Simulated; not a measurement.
# Os2SO6B2, a composed functional: a self-consistent calculation at fixed positions

Program: an electronic-structure code (development build), plane waves with its own PAW datasets. The cell is a known structure type with other elements put in, at an estimated volume. It was generated, and needn't be a real material.

## Input

Lengths are in Å, energies in eV and positions fractional. Keys for the starting density, mixing and convergence are left out.

```yaml
crystal:
  lattice:
    - [0.0, 4.668773, 0.0]
    - [4.094081, -2.334386, 0.0]
    - [2.65211, 0.0, -4.845987]
  atoms:
    - { symbol: Os, position: [0.2895, 0.579, 0.183] }
    - { symbol: Os, position: [0.7105, 0.421, 0.817] }
    - { symbol: S, position: [0.5, 0.0, 0.5] }
    - { symbol: O, position: [0.7427, 0.9546, 0.7681] }
    - { symbol: O, position: [0.7881, 0.0454, 0.2319] }
    - { symbol: O, position: [0.2573, 0.0454, 0.2319] }
    - { symbol: O, position: [0.2119, 0.9546, 0.7681] }
    - { symbol: O, position: [0.2305, 0.461, 0.666] }
    - { symbol: O, position: [0.7695, 0.539, 0.334] }
    - { symbol: B, position: [0.065, 0.13, 0.738] }
    - { symbol: B, position: [0.935, 0.87, 0.262] }
kpoints:
  mp_grid: { grid: [5, 5, 4], shift: [0.0, 0.0, 0.5] }
magnetization:
  spin_polarized: false
scf:
  occupations: { method: fermi_dirac }
  lower_state_search: "off"
hamiltonian:
  pseudopotentials: { kind: paw }
  xc: { exchange: { rpbe: 0.39, pbe: 0.61 }, correlation: pbe }
total_charge: 1
basis:
  ecutwfc: 420
```

## Result

- Free energy: -27396.9082 eV per cell, -2490.6280 eV per atom (its zero depends on the PAW datasets)
- Energy extrapolated to zero smearing: -27396.7420 eV per cell
- Valence electrons: 79
- k-points at the start of the run: 30
- Spin: not polarised

Electrons near each atom are the smooth valence density's integral over a sphere (radii in Å: Os 1.40, S 1.32, O 0.95, B 1.15). The spheres may overlap, only waves up to 11 Å⁻¹ are summed, and the values aren't ionic charges.

| Atom | Electrons |
|---|---|
| Os 1 | 14.45 |
| Os 2 | 14.45 |
| S 3 | 5.92 |
| O 4 | 5.99 |
| O 5 | 5.99 |
| O 6 | 5.99 |
| O 7 | 5.99 |
| O 8 | 6.01 |
| O 9 | 6.01 |
| B 10 | 7.15 |
| B 11 | 7.15 |

Long-wave Fourier components of the smooth valence density, as its integral over the cell times exp(-iG·r), in electrons:

| h k l | d, Å | Re | Im |
|---|---|---|---|
| 0 0 1 | 4.846 | 2.97 | 0.00 |
| 0 1 1 | 3.924 | 4.29 | 0.00 |
| 1 0 0 | 3.914 | -2.52 | 0.00 |
| 1 -1 0 | 3.914 | -2.52 | 0.00 |
| 0 1 0 | 3.591 | -4.42 | 0.00 |
| 1 0 1 | 3.530 | -9.10 | 0.00 |
| 1 -1 -1 | 3.530 | -9.10 | 0.00 |
| 1 0 -1 | 2.717 | 6.47 | 0.00 |
| 1 -1 1 | 2.717 | 6.47 | 0.00 |
| 0 1 2 | 2.697 | 1.24 | 0.00 |
| 0 0 2 | 2.423 | -27.9 | 0.00 |
| 0 1 -1 | 2.389 | -6.09 | 0.00 |
| 1 1 1 | 2.356 | 10.7 | 0.00 |
| 1 -2 -1 | 2.356 | 10.7 | 0.00 |

This state isn't known to be the ground state.
